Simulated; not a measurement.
# Bi2O2Cl2, a composed functional: a self-consistent calculation at fixed positions

Program: an electronic-structure code (development build), plane waves with its own PAW datasets. The cell is strained, with displaced atoms. It was generated, and needn't be a real material.

## Input

Lengths are in Å, energies in eV and positions fractional. Keys for the starting density, mixing and convergence are left out.

```yaml
crystal:
  lattice:
    - [3.967574, -0.000496, -9.2e-05]
    - [-0.000496, 3.96928, 0.001559]
    - [-0.000174, 0.00295, 7.499247]
  atoms:
    - { symbol: Bi, position: [0.262269, 0.268877, 0.151505] }
    - { symbol: Bi, position: [0.756312, 0.742107, 0.818117] }
    - { symbol: O, position: [0.249407, 0.730074, 0.009641] }
    - { symbol: O, position: [0.770412, 0.256358, 0.01525] }
    - { symbol: Cl, position: [0.257756, 0.256484, 0.641762] }
    - { symbol: Cl, position: [0.749325, 0.758298, 0.36419] }
kpoints:
  mp_grid: { grid: [5, 5, 3], shift: [0.5, 0.5, 0.5] }
magnetization:
  spin_polarized: false
scf:
  occupations: { method: fermi_dirac }
  lower_state_search: "off"
hamiltonian:
  pseudopotentials: { kind: paw }
  xc:
    exchange: { pbe: { weight: 1.0, kappa: 1.006, mu: 0.1628 } }
    correlation: lda
basis:
  ecutwfc: 420
```

## Result

- Free energy: -28113.7889 eV per cell, -4685.6315 eV per atom (its zero depends on the PAW datasets)
- Energy extrapolated to zero smearing: -28113.7889 eV per cell
- Valence electrons: 56
- k-points at the start of the run: 38
- Spin: not polarised

Electrons near each atom are the smooth valence density's integral over a sphere (radii in Å: Bi 1.40, O 0.95, Cl 1.28). The spheres may overlap, only waves up to 11 Å⁻¹ are summed, and the values aren't ionic charges.

| Atom | Electrons |
|---|---|
| Bi 1 | 12.72 |
| Bi 2 | 12.46 |
| O 3 | 5.69 |
| O 4 | 5.68 |
| Cl 5 | 6.20 |
| Cl 6 | 6.22 |

Long-wave Fourier components of the smooth valence density, as its integral over the cell times exp(-iG·r), in electrons:

| h k l | d, Å | Re | Im |
|---|---|---|---|
| 0 0 1 | 7.499 | 16.4 | 0.39 |
| 0 1 0 | 3.969 | -2.43 | 0.04 |
| 1 0 0 | 3.968 | 0.05 | 0.01 |
| 0 0 2 | 3.750 | -0.98 | -3.24 |
| 0 1 1 | 3.509 | -10.7 | -1.44 |
| 1 0 -1 | 3.507 | 9.31 | -2.38 |
| 0 1 -1 | 3.507 | 7.45 | -1.82 |
| 1 0 1 | 3.507 | -8.24 | -1.00 |
| 1 -1 0 | 2.807 | 12.3 | 0.70 |
| 1 1 0 | 2.806 | -12.3 | 1.61 |
| 0 1 2 | 2.727 | -18.5 | -1.13 |
| 1 0 -2 | 2.725 | 18.3 | -2.85 |
| 1 0 2 | 2.725 | -17.1 | -1.34 |
| 0 1 -2 | 2.725 | 18.0 | -2.88 |

This state isn't known to be the ground state.
